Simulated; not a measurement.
# Pb5Zn2P2Ca, a composed functional: a self-consistent calculation at fixed positions

Program: an electronic-structure code (development build), plane waves with its own PAW datasets. The cell is a stack of two films. It was generated, and needn't be a real material.

## Input

Lengths are in Å, energies in eV and positions fractional. Keys for the starting density, mixing and convergence are left out.

```yaml
crystal:
  lattice:
    - [3.863773, 0.023339, -0.040099]
    - [1.911674, -3.335191, -0.0123]
    - [-0.221662, -0.049466, 21.1236]
  atoms:
    - { symbol: Pb, position: [0.352721, 0.717945, 0.05842] }
    - { symbol: Pb, position: [0.719542, 0.981663, 0.170474] }
    - { symbol: Pb, position: [0.050127, 0.334635, 0.291943] }
    - { symbol: Pb, position: [0.375985, 0.692911, 0.409231] }
    - { symbol: Pb, position: [0.752652, 0.012382, 0.529784] }
    - { symbol: Zn, position: [0.784308, 0.207286, 0.661046] }
    - { symbol: Zn, position: [0.123238, 0.54877, 0.933436] }
    - { symbol: P, position: [0.774163, 0.210465, 0.900998] }
    - { symbol: P, position: [0.099818, 0.52964, 0.699257] }
    - { symbol: Ca, position: [0.440757, 0.857812, 0.794595] }
kpoints:
  mp_grid: { grid: [5, 5, 1], shift: [0.0, 0.5, 0.0] }
magnetization:
  spin_polarized: false
scf:
  occupations: { method: fermi_dirac }
  lower_state_search: "off"
hamiltonian:
  pseudopotentials: { kind: paw }
  xc:
    exchange: { pbe: { weight: 1.0, kappa: 1.078, mu: 0.2436 } }
    correlation: { pbe: { weight: 1.0, beta: 0.0309 } }
basis:
  ecutwfc: 420
```

## Result

- Free energy: -69997.2279 eV per cell, -6999.7228 eV per atom (its zero depends on the PAW datasets)
- Energy extrapolated to zero smearing: -69997.1593 eV per cell
- Valence electrons: 114
- k-points at the start of the run: 13
- Spin: not polarised

Electrons near each atom are the smooth valence density's integral over a sphere (radii in Å: Pb 1.40, Zn 1.40, P 1.39, Ca 1.40). The spheres may overlap, only waves up to 11 Å⁻¹ are summed, and the values aren't ionic charges.

| Atom | Electrons |
|---|---|
| Pb 1 | 11.97 |
| Pb 2 | 12.01 |
| Pb 3 | 11.98 |
| Pb 4 | 11.99 |
| Pb 5 | 11.94 |
| Zn 6 | 11.41 |
| Zn 7 | 11.47 |
| P 8 | 4.61 |
| P 9 | 4.63 |
| Ca 10 | 8.42 |

Long-wave Fourier components of the smooth valence density, as its integral over the cell times exp(-iG·r), in electrons:

| h k l | d, Å | Re | Im |
|---|---|---|---|
| 0 0 1 | 21.120 | 0.47 | -3.34 |
| 0 0 2 | 10.560 | 1.54 | -1.33 |
| 0 0 3 | 7.040 | 3.66 | 0.54 |
| 0 0 4 | 5.280 | -3.09 | 7.78 |
| 0 0 5 | 4.224 | -10.2 | 1.53 |
| 0 0 6 | 3.520 | -0.02 | 0.10 |
| 1 0 0 | 3.363 | 0.34 | 2.60 |
| 0 1 0 | 3.347 | 3.74 | 6.13 |
| 1 0 -1 | 3.332 | 5.44 | -13.0 |
| 1 1 0 | 3.329 | 10.6 | 8.02 |
| 1 0 1 | 3.311 | -4.80 | -13.9 |
| 0 1 1 | 3.308 | -5.25 | 11.3 |
| 0 1 -1 | 3.303 | -12.6 | 9.40 |
| 1 1 -1 | 3.296 | -3.66 | -3.71 |

This state isn't known to be the ground state.
